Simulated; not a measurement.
# HfNiSnSiRh2F6, PBE: a self-consistent calculation at fixed positions

Program: an electronic-structure code (development build), plane waves with its own PAW datasets. The cell is a stack of two films. It was generated, and needn't be a real material.

## Input

Lengths are in Å, energies in eV and positions fractional. Keys for the starting density, mixing and convergence are left out.

```yaml
crystal:
  lattice:
    - [4.816057, -0.038357, 0.003142]
    - [-2.37481, -4.145726, 0.066123]
    - [0.005491, -0.136611, 8.593985]
  atoms:
    - { symbol: Hf, position: [0.965924, 0.30513, 0.085696] }
    - { symbol: Ni, position: [0.292119, 0.998152, 0.236941] }
    - { symbol: Sn, position: [0.640992, 0.639197, 0.162518] }
    - { symbol: Si, position: [0.861209, 0.928219, 0.672234] }
    - { symbol: Rh, position: [0.524836, 0.282643, 0.830141] }
    - { symbol: Rh, position: [0.14435, 0.558549, 0.519524] }
    - { symbol: F, position: [0.030939, 0.798551, 0.801471] }
    - { symbol: F, position: [0.979132, 0.194847, 0.801786] }
    - { symbol: F, position: [0.721626, 0.05537, 0.556294] }
    - { symbol: F, position: [0.683144, 0.648735, 0.546369] }
    - { symbol: F, position: [0.11459, 0.047814, 0.566054] }
    - { symbol: F, position: [0.550724, 0.75864, 0.818152] }
kpoints:
  mp_grid: { grid: [4, 4, 2], shift: [0.5, 0.0, 0.5] }
magnetization:
  spin_polarized: false
scf:
  occupations: { method: fermi_dirac }
  lower_state_search: "off"
hamiltonian:
  pseudopotentials: { kind: paw }
  xc: pbe
basis:
  ecutwfc: 420
```

## Result

- Free energy: -45866.7876 eV per cell, -3822.2323 eV per atom (its zero depends on the PAW datasets)
- Energy extrapolated to zero smearing: -45866.5593 eV per cell
- Valence electrons: 138
- k-points at the start of the run: 16
- Spin: not polarised

Electrons near each atom are the smooth valence density's integral over a sphere (radii in Å: Hf 1.40, Ni 1.38, Sn 1.40, Si 1.40, Rh 1.40, F 0.96). The spheres may overlap, only waves up to 11 Å⁻¹ are summed, and the values aren't ionic charges.

| Atom | Electrons |
|---|---|
| Hf 1 | 23.73 |
| Ni 2 | 17.22 |
| Sn 3 | 12.34 |
| Si 4 | 11.99 |
| Rh 5 | 15.90 |
| Rh 6 | 15.79 |
| F 7 | 6.84 |
| F 8 | 6.89 |
| F 9 | 6.98 |
| F 10 | 6.86 |
| F 11 | 7.04 |
| F 12 | 6.78 |

Long-wave Fourier components of the smooth valence density, as its integral over the cell times exp(-iG·r), in electrons:

| h k l | d, Å | Re | Im |
|---|---|---|---|
| 0 0 1 | 8.591 | 7.49 | 4.08 |
| 0 0 2 | 4.295 | -5.30 | -23.6 |
| 1 0 0 | 4.198 | 13.1 | -0.29 |
| 0 1 0 | 4.163 | 0.80 | -11.4 |
| 1 -1 0 | 4.140 | -1.75 | 3.93 |
| 1 0 1 | 3.797 | -11.5 | 7.00 |
| 0 1 1 | 3.794 | -2.62 | -22.8 |
| 1 -1 -1 | 3.752 | 1.37 | -6.62 |
| 1 0 -1 | 3.746 | 10.1 | 13.0 |
| 1 -1 1 | 3.708 | -2.29 | 8.86 |
| 0 1 -1 | 3.700 | -4.69 | -19.6 |
| 0 1 2 | 3.038 | -23.9 | 0.15 |
| 1 0 2 | 3.028 | 26.9 | -12.1 |
| 1 -1 -2 | 3.004 | -28.9 | 27.7 |

This state isn't known to be the ground state.
